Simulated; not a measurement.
# Sb2Se2I2, r2SCAN: a self-consistent calculation at fixed positions

Program: an electronic-structure code (development build), plane waves with its own PAW datasets. The cell is a known structure type with other elements put in, then strained and with its atoms displaced. It was generated, and needn't be a real material.

## Input

Lengths are in Å, energies in eV and positions fractional. Keys for the starting density, mixing and convergence are left out.

```yaml
crystal:
  lattice:
    - [7.447643, -0.165914, 0.047606]
    - [0.296492, 6.021138, 3.676105]
    - [-1.112131, -0.924381, 3.549921]
  atoms:
    - { symbol: Sb, position: [0.811021, 0.521855, 0.637576] }
    - { symbol: Sb, position: [0.274875, 0.485135, 0.404891] }
    - { symbol: Se, position: [0.129368, 0.237546, 0.946469] }
    - { symbol: Se, position: [0.916135, 0.704457, 0.984903] }
    - { symbol: I, position: [0.603489, 0.206475, 0.114011] }
    - { symbol: I, position: [0.372812, 0.792606, 0.827929] }
kpoints:
  mp_grid: { grid: [3, 3, 5], shift: [0.0, 0.0, 0.0] }
magnetization:
  spin_polarized: false
scf:
  occupations: { method: fermi_dirac }
  lower_state_search: "off"
hamiltonian:
  pseudopotentials: { kind: paw }
  xc: r2scan
basis:
  ecutwfc: 500
```

## Result

- Free energy: -39009.8005 eV per cell, -6501.6334 eV per atom (its zero depends on the PAW datasets)
- Energy extrapolated to zero smearing: -39009.7977 eV per cell
- Valence electrons: 96
- k-points at the start of the run: 23
- Spin: not polarised

Electrons near each atom are the smooth valence density's integral over a sphere (radii in Å: Sb 1.40, Se 1.40, I 1.40). The spheres may overlap, only waves up to 11 Å⁻¹ are summed, and the values aren't ionic charges.

| Atom | Electrons |
|---|---|
| Sb 1 | 13.35 |
| Sb 2 | 12.86 |
| Se 3 | 14.91 |
| Se 4 | 15.46 |
| I 5 | 15.07 |
| I 6 | 15.11 |

Long-wave Fourier components of the smooth valence density, as the integral over the cell of the density times exp(-iG·r), in electrons:

| h k l | d, Å | Re | Im |
|---|---|---|---|
| 1 0 0 | 7.112 | 2.99 | -5.76 |
| 0 1 0 | 6.770 | -20.9 | -0.04 |
| 1 1 0 | 5.192 | -12.3 | 1.71 |
| 1 -1 0 | 4.659 | -8.75 | -6.22 |
| 1 0 -1 | 3.618 | 4.62 | -5.13 |
| 0 1 1 | 3.572 | 0.06 | -4.31 |
| 1 -1 -1 | 3.558 | -2.37 | -5.98 |
| 2 0 0 | 3.556 | -8.59 | 8.75 |
| 0 0 1 | 3.531 | 22.6 | 9.70 |
| 0 2 0 | 3.385 | -21.7 | -9.08 |
| 2 1 0 | 3.298 | -27.7 | -10.2 |
| 1 2 0 | 3.193 | 12.8 | -3.32 |
| 2 -1 0 | 3.017 | 53.6 | -15.1 |
| 2 0 -1 | 2.987 | 33.4 | -7.73 |

This state isn't known to be the ground state.
